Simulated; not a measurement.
# O6Ti2La2, PBE +U: a self-consistent calculation at fixed positions

Program: an electronic-structure code (development build), plane waves with its own PAW datasets. The cell matches entry 4124868 of the Crystallography Open Database, at 0.999 times its volume per atom.

## Input

Lengths are in Å, energies in eV and positions fractional. Keys for the starting density, mixing and convergence are left out.

```yaml
crystal:
  lattice:
    - [3.91855346, 3.91855346, 0.0]
    - [3.91855346, -3.91855346, 0.0]
    - [0.0, 0.0, 3.91855346]
  atoms:
    - { symbol: O, position: [0.0, 0.5, 0.0] }
    - { symbol: O, position: [0.5, 0.0, 0.0] }
    - { symbol: O, position: [0.25, 0.75, 0.5] }
    - { symbol: O, position: [0.75, 0.25, 0.5] }
    - { symbol: O, position: [0.25, 0.25, 0.5] }
    - { symbol: O, position: [0.75, 0.75, 0.5] }
    - { symbol: Ti, position: [0.0, 0.5, 0.5] }
    - { symbol: Ti, position: [0.5, 0.0, 0.5] }
    - { symbol: La, position: [0.0, 0.0, 0.0] }
    - { symbol: La, position: [0.5, 0.5, 0.0] }
kpoints:
  mp_grid: { grid: [3, 3, 5], shift: [0.0, 0.0, 0.5] }
magnetization:
  spin_polarized: true
scf:
  occupations: { method: fermi_dirac }
hamiltonian:
  pseudopotentials: { kind: paw }
  xc: pbe
  hubbard:
    projectors: all-electron-ortho-atomic
    sites: [{ species: Ti, l: d, u_eff: 2.06 }]
basis:
  ecutwfc: 420
```

## Result

- Free energy: -20917.1858 eV per cell, -2091.7186 eV per atom (its zero depends on the PAW datasets)
- Energy extrapolated to zero smearing: -20917.1164 eV per cell
- Valence electrons: 82
- k-points at the start of the run: 9
- Spin: collinear, with every site's spin moment under 0.01 μB

Electrons near each atom are the smooth valence density's integral over a sphere (radii in Å: O 0.95, Ti 1.40, La 1.40). The spheres may overlap, only waves up to 11 Å⁻¹ are summed, and the values aren't ionic charges.

| Atom | Electrons |
|---|---|
| O 1 | 5.75 |
| O 2 | 5.75 |
| O 3 | 5.75 |
| O 4 | 5.75 |
| O 5 | 5.75 |
| O 6 | 5.75 |
| Ti 7 | 12.16 |
| Ti 8 | 12.16 |
| La 9 | 8.17 |
| La 10 | 8.17 |

Long-wave Fourier components of the smooth valence density, as the integral over the cell of the density times exp(-iG·r), in electrons:

| h k l | d, Å | Re | Im |
|---|---|---|---|
| 1 -1 0 | 3.919 | -15.9 | 0.00 |
| 0 0 1 | 3.919 | -15.9 | 0.00 |
| 1 1 0 | 3.919 | -15.9 | 0.00 |
| 0 2 0 | 2.771 | 12.0 | 0.00 |
| 1 -1 1 | 2.771 | 12.0 | 0.00 |
| 1 -1 -1 | 2.771 | 12.0 | 0.00 |
| 2 0 0 | 2.771 | 12.0 | 0.00 |
| 1 1 1 | 2.771 | 12.0 | 0.00 |
| 1 1 -1 | 2.771 | 12.0 | 0.00 |
| 0 2 1 | 2.262 | 14.6 | 0.00 |
| 0 2 -1 | 2.262 | 14.6 | 0.00 |
| 2 0 1 | 2.262 | 14.6 | 0.00 |
| 2 0 -1 | 2.262 | 14.6 | 0.00 |
| 2 -2 0 | 1.959 | 29.7 | 0.00 |

This state isn't known to be the ground state.
